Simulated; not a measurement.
# S8CuFePbPt3, a composed functional: a self-consistent calculation at fixed positions

Program: an electronic-structure code (development build), plane waves with its own PAW datasets. The cell is a crystal's, with a point defect. It was generated, and needn't be a real material.

## Input

Lengths are in Å, energies in eV and positions fractional. Keys for the starting density, mixing and convergence are left out.

```yaml
crystal:
  lattice:
    - [0.009732, 4.690618, 5.032734]
    - [5.162676, -0.280709, 5.323174]
    - [5.129378, 4.947761, -0.247411]
  atoms:
    - { symbol: S, position: [0.574095, 0.617476, 0.6215] }
    - { symbol: S, position: [0.150961, 0.640264, 0.601454] }
    - { symbol: S, position: [0.603499, 0.63453, 0.147597] }
    - { symbol: S, position: [0.625935, 0.173523, 0.593643] }
    - { symbol: S, position: [0.125486, 0.151184, 0.128136] }
    - { symbol: S, position: [0.603045, 0.105239, 0.117016] }
    - { symbol: S, position: [0.128382, 0.129107, 0.612256] }
    - { symbol: S, position: [0.112725, 0.647866, 0.119863] }
    - { symbol: Cu, position: [0.723835, 0.739603, 0.78804] }
    - { symbol: Fe, position: [0.004693, 0.954762, 0.004119] }
    - { symbol: Pb, position: [0.379225, 0.359971, 0.376654] }
    - { symbol: Pt, position: [0.881061, 0.38062, 0.372125] }
    - { symbol: Pt, position: [0.348946, 0.381608, 0.905925] }
    - { symbol: Pt, position: [0.350955, 0.888786, 0.381221] }
kpoints:
  mp_grid: { grid: [3, 3, 3], shift: [0.5, 0.5, 0.5] }
magnetization:
  spin_polarized: false
scf:
  occupations: { method: fermi_dirac }
  lower_state_search: "off"
hamiltonian:
  pseudopotentials: { kind: paw }
  xc: { exchange: rpw86, correlation: pbe }
total_charge: 1
basis:
  ecutwfc: 420
```

## Result

- Free energy: -68294.1443 eV per cell, -4878.1532 eV per atom (its zero depends on the PAW datasets)
- Energy extrapolated to zero smearing: -68294.0026 eV per cell
- Valence electrons: 150
- k-points at the start of the run: 14
- Spin: not polarised

Electrons near each atom are the smooth valence density's integral over a sphere (radii in Å: S 1.32, Cu 1.40, Fe 1.40, Pb 1.40, Pt 1.40). The spheres may overlap, only waves up to 11 Å⁻¹ are summed, and the values aren't ionic charges.

| Atom | Electrons |
|---|---|
| S 1 | 5.33 |
| S 2 | 5.33 |
| S 3 | 5.38 |
| S 4 | 5.41 |
| S 5 | 5.38 |
| S 6 | 5.40 |
| S 7 | 5.40 |
| S 8 | 5.73 |
| Cu 9 | 18.36 |
| Fe 10 | 15.97 |
| Pb 11 | 12.26 |
| Pt 12 | 16.94 |
| Pt 13 | 16.95 |
| Pt 14 | 17.06 |

Long-wave Fourier components of the smooth valence density, as its integral over the cell times exp(-iG·r), in electrons:

| h k l | d, Å | Re | Im |
|---|---|---|---|
| 0 1 0 | 6.149 | -6.21 | 1.27 |
| 0 0 1 | 6.098 | -0.72 | -6.44 |
| 1 1 1 | 5.715 | -13.4 | 15.5 |
| 1 0 0 | 5.703 | -5.66 | -7.87 |
| 1 1 0 | 5.279 | -3.11 | -4.42 |
| 0 1 1 | 5.141 | -7.17 | 3.17 |
| 1 0 1 | 4.939 | -3.37 | -3.29 |
| 0 1 -1 | 3.811 | 23.9 | 9.06 |
| 1 2 1 | 3.698 | 30.9 | 6.09 |
| 1 0 -1 | 3.669 | 23.9 | 5.32 |
| 1 -1 0 | 3.569 | 23.7 | -3.23 |
| 1 1 2 | 3.555 | 31.5 | 2.13 |
| 2 1 1 | 3.432 | 31.7 | 6.95 |
| 1 2 0 | 3.263 | 27.9 | -17.7 |

This state isn't known to be the ground state.
